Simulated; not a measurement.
# Al4C3, B3LYP5: a self-consistent calculation at fixed positions

Program: an electronic-structure code (development build), plane waves with its own PAW datasets. The cell is strained, with displaced atoms. It was generated, and needn't be a real material.

## Input

Lengths are in Å, energies in eV and positions fractional. Keys for the starting density, mixing and convergence are left out.

```yaml
crystal:
  lattice:
    - [3.314173, 0.097339, 0.061783]
    - [-1.572789, 2.857335, -0.002502]
    - [-1.474453, 1.001993, 7.687466]
  atoms:
    - { symbol: Al, position: [0.135118, 0.852085, 0.373213] }
    - { symbol: Al, position: [0.875591, 0.206884, 0.611015] }
    - { symbol: C, position: [0.200873, 0.770404, 0.6366] }
    - { symbol: C, position: [0.76842, 0.10923, 0.364899] }
    - { symbol: Al, position: [0.27848, 0.722702, 0.884399] }
    - { symbol: Al, position: [0.816026, 0.374032, 0.142271] }
    - { symbol: C, position: [0.99617, 0.043509, 0.98807] }
kpoints:
  mp_grid: { grid: [4, 4, 2], shift: [0, 0, 0] }
magnetization:
  spin_polarized: false
scf:
  occupations: { method: fermi_dirac }
hamiltonian:
  pseudopotentials: { kind: paw }
  xc: b3lyp5
basis:
  ecutwfc: 420
```

## Result

The hybrid ran on the mesh above. Its free energy and density were then corrected to a 6×6×3 mesh, by adding the change that a BLYP run showed between the two meshes.

- Free energy: -2911.6776 eV per cell, -415.9539 eV per atom (its zero depends on the PAW datasets)
- Valence electrons: 24
- k-points at the start of the run: 20
- Spin: not polarised

Electrons near each atom are the smooth valence density's integral over a sphere (radii in Å: Al 1.40, C 1.06). The spheres may overlap, only waves up to 11 Å⁻¹ are summed, and the values aren't ionic charges.

| Atom | Electrons |
|---|---|
| Al 1 | 3.59 |
| Al 2 | 3.51 |
| C 3 | 4.32 |
| C 4 | 4.40 |
| Al 5 | 2.95 |
| Al 6 | 3.01 |
| C 7 | 3.98 |

Long-wave Fourier components of the smooth valence density, as its integral over the cell times exp(-iG·r), in electrons:

| h k l | d, Å | Re | Im |
|---|---|---|---|
| 0 0 1 | 7.704 | -1.55 | -0.07 |
| 0 0 2 | 3.852 | 2.17 | 0.43 |
| 1 0 0 | 2.941 | 4.50 | 0.10 |
| 0 1 0 | 2.873 | 4.66 | 0.34 |
| 1 0 -1 | 2.828 | -2.54 | -0.44 |
| 0 1 1 | 2.827 | -2.68 | -2.10 |
| 1 -1 -1 | 2.777 | 2.67 | 0.55 |
| 1 -1 0 | 2.740 | -2.17 | 1.68 |
| 1 0 1 | 2.673 | 4.92 | 0.26 |
| 0 1 -1 | 2.574 | 3.21 | 0.02 |
| 0 0 3 | 2.568 | 5.81 | 0.60 |
| 1 -1 -2 | 2.501 | 4.79 | -0.55 |
| 0 1 2 | 2.479 | 4.56 | 1.17 |
| 1 0 -2 | 2.438 | 5.27 | 0.19 |

This state isn't known to be the ground state.
